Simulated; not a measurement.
# TiRb2Cl6, r2SCAN +U: a self-consistent calculation at fixed positions

Program: an electronic-structure code (development build), plane waves with its own PAW datasets. The cell is a slab in vacuum. It was generated, and needn't be a real material.

## Input

Lengths are in Å, energies in eV and positions fractional. Keys for the starting density, mixing and convergence are left out.

```yaml
crystal:
  lattice:
    - [7.260556, 0.0, 0.0]
    - [-3.498847, 6.341947, 0.0]
    - [0.0, 0.0, 17.172888]
  atoms:
    - { symbol: Ti, position: [0.812085, 0.142105, 0.173007] }
    - { symbol: Rb, position: [0.491182, 0.505618, 0.24731] }
    - { symbol: Rb, position: [0.153595, 0.804324, 0.093983] }
    - { symbol: Cl, position: [0.947565, 0.998199, 0.259415] }
    - { symbol: Cl, position: [0.104506, 0.314896, 0.092278] }
    - { symbol: Cl, position: [0.648674, 0.284547, 0.101635] }
    - { symbol: Cl, position: [0.510954, 0.014189, 0.251748] }
    - { symbol: Cl, position: [0.951549, 0.447876, 0.25514] }
    - { symbol: Cl, position: [0.658285, 0.858631, 0.08828] }
kpoints:
  mp_grid: { grid: [3, 3, 1], shift: [0.0, 0.5, 0.0] }
magnetization:
  spin_polarized: false
scf:
  occupations: { method: fermi_dirac }
hamiltonian:
  pseudopotentials: { kind: paw }
  xc: r2scan
  hubbard:
    projectors: all-electron-ortho-atomic
    sites: [{ species: Ti, l: d, u_eff: 6.17 }]
basis:
  ecutwfc: 500
```

## Result

- Free energy: -15574.5441 eV per cell, -1730.5049 eV per atom (its zero depends on the PAW datasets)
- Energy extrapolated to zero smearing: -15574.5441 eV per cell
- Valence electrons: 72
- k-points at the start of the run: 5
- Spin: not polarised

Electrons near each atom are the smooth valence density's integral over a sphere (radii in Å: Ti 1.40, Rb 1.40, Cl 1.28). The spheres may overlap, only waves up to 11 Å⁻¹ are summed, and the values aren't ionic charges.

| Atom | Electrons |
|---|---|
| Ti 1 | 10.99 |
| Rb 2 | 7.43 |
| Rb 3 | 7.43 |
| Cl 4 | 6.27 |
| Cl 5 | 6.27 |
| Cl 6 | 6.30 |
| Cl 7 | 6.27 |
| Cl 8 | 6.25 |
| Cl 9 | 6.28 |

Eigenvalues of the Hubbard occupation matrices (for one spin):

- Ti 1 3d: 0.10 0.11 0.12 0.37 0.39

Long-wave Fourier components of the smooth valence density, as its integral over the cell times exp(-iG·r), in electrons:

| h k l | d, Å | Re | Im |
|---|---|---|---|
| 0 0 1 | 17.173 | 29.2 | -56.0 |
| 0 0 2 | 8.586 | -23.2 | -33.3 |
| 1 0 0 | 6.357 | 4.19 | 13.7 |
| 0 1 0 | 6.342 | 8.13 | -10.3 |
| 1 -1 0 | 6.245 | -9.06 | 12.8 |
| 1 0 1 | 5.962 | 15.0 | 1.68 |
| 1 0 -1 | 5.962 | -9.46 | 7.22 |
| 0 1 1 | 5.949 | -4.76 | -9.51 |
| 0 1 -1 | 5.949 | 14.0 | 2.56 |
| 1 -1 1 | 5.869 | 4.66 | 11.8 |
| 1 -1 -1 | 5.869 | -16.3 | -1.17 |
| 0 0 3 | 5.724 | -13.3 | 1.67 |
| 1 0 2 | 5.109 | 7.51 | -11.8 |
| 1 0 -2 | 5.109 | -6.95 | -5.00 |

This state isn't known to be the ground state.
